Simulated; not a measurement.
# Nd2Os2AlC, r2SCAN +U: a self-consistent calculation at fixed positions

Program: an electronic-structure code (development build), plane waves with its own PAW datasets. The cell is a crystal's, with a point defect. It was generated, and needn't be a real material.

## Input

Lengths are in Å, energies in eV and positions fractional. Keys for the starting density, mixing and convergence are left out.

```yaml
crystal:
  lattice:
    - [-2.109866, 3.265428, 4.337507]
    - [4.046183, -0.013527, -0.071858]
    - [2.08978, 3.210142, -4.308472]
  atoms:
    - { symbol: Nd, position: [0.195152, 0.69243, 0.800182] }
    - { symbol: Nd, position: [0.798148, 0.297483, 0.202498] }
    - { symbol: Os, position: [0.274432, 0.99585, 0.272788] }
    - { symbol: Al, position: [0.709948, 0.006133, 0.707048] }
    - { symbol: Os, position: [0.498768, 0.493183, 0.506074] }
    - { symbol: C, position: [0.998812, 0.977639, 0.004158] }
kpoints:
  mp_grid: { grid: [4, 5, 4], shift: [0.5, 0.5, 0.5] }
magnetization:
  spin_polarized: false
scf:
  occupations: { method: cold, width: 0.0106 }
hamiltonian:
  pseudopotentials: { kind: paw }
  xc: r2scan
  hubbard:
    projectors: all-electron-ortho-atomic
    sites: [{ species: Os, l: d, u_eff: 0.68 }]
basis:
  ecutwfc: 500
```

## Result

- Free energy: -38271.4073 eV per cell, -6378.5679 eV per atom (its zero depends on the PAW datasets)
- Energy extrapolated to zero smearing: -38271.4073 eV per cell
- Valence electrons: 67
- k-points at the start of the run: 40
- Spin: not polarised

Electrons near each atom are the smooth valence density's integral over a sphere (radii in Å: Nd 1.40, Os 1.40, Al 1.40, C 1.06). The spheres may overlap, only waves up to 11 Å⁻¹ are summed, and the values aren't ionic charges.

| Atom | Electrons |
|---|---|
| Nd 1 | 11.56 |
| Nd 2 | 11.58 |
| Os 3 | 15.53 |
| Al 4 | 2.95 |
| Os 5 | 15.05 |
| C 6 | 4.25 |

Eigenvalues of the Hubbard occupation matrices (for one spin):

- Os 3 5d: 0.63 0.64 0.65 0.71 0.77
- Os 5 5d: 0.67 0.68 0.69 0.72 0.77

Long-wave Fourier components of the smooth valence density, as its integral over the cell times exp(-iG·r), in electrons:

| h k l | d, Å | Re | Im |
|---|---|---|---|
| 1 0 0 | 5.189 | -5.61 | -11.1 |
| 0 0 1 | 5.144 | -5.82 | -10.8 |
| 1 0 -1 | 4.285 | 13.6 | 0.06 |
| 1 -1 -1 | 3.709 | -1.01 | -0.73 |
| 0 1 0 | 3.608 | -1.47 | 0.01 |
| 1 -1 0 | 3.440 | -4.30 | -9.98 |
| 0 1 1 | 3.421 | -3.54 | -9.42 |
| 1 0 1 | 3.238 | 16.7 | 2.20 |
| 2 -1 -1 | 2.730 | 18.1 | -7.65 |
| 1 -1 -2 | 2.707 | 18.6 | 7.91 |
| 1 1 0 | 2.641 | 17.5 | -6.32 |
| 0 1 -1 | 2.638 | 17.2 | 8.77 |
| 2 0 -1 | 2.623 | -15.6 | -8.12 |
| 1 0 -2 | 2.605 | -15.2 | 6.51 |

This state isn't known to be the ground state.
